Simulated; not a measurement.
# Ni6P6Pr3, r2SCAN: a self-consistent calculation at fixed positions

Program: an electronic-structure code (development build), plane waves with its own PAW datasets. The cell is a slab in vacuum. It was generated, and needn't be a real material.

## Input

Lengths are in Å, energies in eV and positions fractional. Keys for the starting density, mixing and convergence are left out.

```yaml
crystal:
  lattice:
    - [3.923317, 0.0, 0.0]
    - [-1.947763, -5.103536, 0.0]
    - [0.0, 0.0, 26.60306016]
  atoms:
    - { symbol: Ni, position: [0.205689, 0.437923, 0.32254329] }
    - { symbol: Ni, position: [0.980831, 0.141609, 0.45937001] }
    - { symbol: Ni, position: [0.892854, 0.840738, 0.60687541] }
    - { symbol: Ni, position: [0.560881, 0.270135, 0.39945663] }
    - { symbol: Ni, position: [0.458747, 0.966864, 0.52789921] }
    - { symbol: Ni, position: [0.361823, 0.722514, 0.66350657] }
    - { symbol: P, position: [0.605044, 0.227326, 0.31951212] }
    - { symbol: P, position: [0.480637, 0.955658, 0.45054761] }
    - { symbol: P, position: [0.297347, 0.631563, 0.58239793] }
    - { symbol: P, position: [0.274931, 0.506407, 0.40480888] }
    - { symbol: P, position: [0.127, 0.178623, 0.54496301] }
    - { symbol: P, position: [0.914301, 0.879652, 0.68048789] }
    - { symbol: Pr, position: [0.873897, 0.843213, 0.36635687] }
    - { symbol: Pr, position: [0.850204, 0.572467, 0.50199221] }
    - { symbol: Pr, position: [0.661666, 0.296052, 0.64338362] }
kpoints:
  mp_grid: { grid: [5, 4, 1], shift: [0.5, 0.0, 0.0] }
magnetization:
  spin_polarized: false
scf:
  occupations: { method: fermi_dirac }
  lower_state_search: standard
hamiltonian:
  pseudopotentials: { kind: paw }
  xc: r2scan
efield:
  axis: 3
  dipole_correction: true
basis:
  ecutwfc: 500
```

## Result

- Free energy: -60478.6180 eV per cell, -4031.9079 eV per atom (its zero depends on the PAW datasets)
- Energy extrapolated to zero smearing: -60478.1355 eV per cell
- Valence electrons: 177
- k-points at the start of the run: 11
- Spin: not polarised

Electrons near each atom are the smooth valence density's integral over a sphere (radii in Å: Ni 1.38, P 1.39, Pr 1.40). The spheres may overlap, only waves up to 11 Å⁻¹ are summed, and the values aren't ionic charges.

| Atom | Electrons |
|---|---|
| Ni 1 | 17.85 |
| Ni 2 | 18.49 |
| Ni 3 | 18.40 |
| Ni 4 | 18.59 |
| Ni 5 | 18.50 |
| Ni 6 | 18.23 |
| P 7 | 4.79 |
| P 8 | 5.91 |
| P 9 | 5.03 |
| P 10 | 5.25 |
| P 11 | 4.97 |
| P 12 | 5.27 |
| Pr 13 | 10.52 |
| Pr 14 | 10.57 |
| Pr 15 | 10.40 |

Long-wave Fourier components of the smooth valence density, as its integral over the cell times exp(-iG·r), in electrons:

| h k l | d, Å | Re | Im |
|---|---|---|---|
| 0 0 1 | 26.603 | -132 | -1.39 |
| 0 0 2 | 13.302 | 36.4 | 1.03 |
| 0 0 3 | 8.868 | 31.9 | -1.10 |
| 0 0 4 | 6.651 | -33.6 | 4.69 |
| 0 0 5 | 5.321 | -4.67 | -9.68 |
| 0 1 0 | 5.104 | 11.2 | 0.61 |
| 0 1 1 | 5.012 | -50.7 | 16.0 |
| 0 1 -1 | 5.012 | 16.6 | -11.9 |
| 0 1 2 | 4.765 | 69.3 | -21.8 |
| 0 1 -2 | 4.765 | -16.1 | 6.17 |
| 0 0 6 | 4.434 | 30.7 | 9.03 |
| 0 1 3 | 4.423 | -52.6 | 13.6 |
| 0 1 -3 | 4.423 | 1.19 | 9.12 |
| 0 1 4 | 4.049 | 17.7 | -1.25 |

This state isn't known to be the ground state.
